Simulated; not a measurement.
# F12Hg2Ba, PBE: a self-consistent calculation at fixed positions

Program: an electronic-structure code (development build), plane waves with its own PAW datasets. The cell is a known structure type with other elements put in, then strained and with its atoms displaced. It was generated, and needn't be a real material.

## Input

Lengths are in Å, energies in eV and positions fractional. Keys for the starting density, mixing and convergence are left out.

```yaml
crystal:
  lattice:
    - [4.842014, 0.015996, 0.051264]
    - [-2.229218, 4.538862, 0.010002]
    - [-1.449661, -3.161963, 7.719611]
  atoms:
    - { symbol: F, position: [0.312493, 0.862222, 0.511697] }
    - { symbol: Hg, position: [0.907771, 0.594322, 0.390917] }
    - { symbol: Hg, position: [0.56078, 0.254811, 0.899012] }
    - { symbol: F, position: [0.186098, 0.023918, 0.771051] }
    - { symbol: F, position: [0.801644, 0.854492, 0.50507] }
    - { symbol: F, position: [0.486442, 0.498803, 0.028222] }
    - { symbol: F, position: [0.637414, 0.483477, 0.792416] }
    - { symbol: F, position: [0.690515, 0.056388, 0.779305] }
    - { symbol: F, position: [0.004319, 0.386354, 0.263888] }
    - { symbol: F, position: [0.504335, 0.377919, 0.27023] }
    - { symbol: F, position: [0.518502, 0.065811, 0.026405] }
    - { symbol: F, position: [0.952916, 0.831931, 0.265249] }
    - { symbol: F, position: [0.987245, 0.537546, 0.022954] }
    - { symbol: Ba, position: [0.997522, 0.009106, 0.007785] }
    - { symbol: F, position: [0.848056, 0.407634, 0.518706] }
kpoints:
  mp_grid: { grid: [4, 4, 3], shift: [0.0, 0.0, 0.0] }
magnetization:
  spin_polarized: false
scf:
  occupations: { method: fermi_dirac }
  lower_state_search: "off"
hamiltonian:
  pseudopotentials: { kind: paw }
  xc: pbe
basis:
  ecutwfc: 420
```

## Result

- Free energy: -43231.4651 eV per cell, -2882.0977 eV per atom (its zero depends on the PAW datasets)
- Energy extrapolated to zero smearing: -43231.3586 eV per cell
- Valence electrons: 134
- k-points at the start of the run: 26
- Spin: not polarised

Electrons near each atom are the smooth valence density's integral over a sphere (radii in Å: F 0.96, Hg 1.40, Ba 1.40). The spheres may overlap, only waves up to 11 Å⁻¹ are summed, and the values aren't ionic charges.

| Atom | Electrons |
|---|---|
| F 1 | 6.88 |
| Hg 2 | 23.47 |
| Hg 3 | 24.69 |
| F 4 | 7.15 |
| F 5 | 6.86 |
| F 6 | 7.12 |
| F 7 | 7.15 |
| F 8 | 7.10 |
| F 9 | 7.22 |
| F 10 | 6.97 |
| F 11 | 7.22 |
| F 12 | 6.89 |
| F 13 | 6.92 |
| Ba 14 | 7.72 |
| F 15 | 7.11 |

Long-wave Fourier components of the smooth valence density, as its integral over the cell times exp(-iG·r), in electrons:

| h k l | d, Å | Re | Im |
|---|---|---|---|
| 0 0 1 | 7.758 | 10.3 | -3.24 |
| 0 1 -1 | 4.469 | -8.03 | -47.6 |
| 1 0 -1 | 4.246 | -24.8 | 19.7 |
| 0 1 0 | 4.222 | -11.5 | -8.47 |
| 1 -1 0 | 4.188 | -9.87 | -43.1 |
| 1 0 0 | 4.128 | 3.28 | 26.1 |
| 0 0 2 | 3.879 | 13.0 | 29.5 |
| 1 -1 1 | 3.758 | 5.91 | -3.43 |
| 1 -1 -1 | 3.616 | 4.49 | -0.48 |
| 0 1 -2 | 3.598 | -8.76 | 18.6 |
| 1 0 -2 | 3.420 | 12.2 | 4.31 |
| 1 0 1 | 3.243 | -24.7 | -25.7 |
| 0 1 1 | 3.238 | 16.9 | -5.18 |
| 1 -1 2 | 2.913 | 8.90 | -5.32 |

This state isn't known to be the ground state.
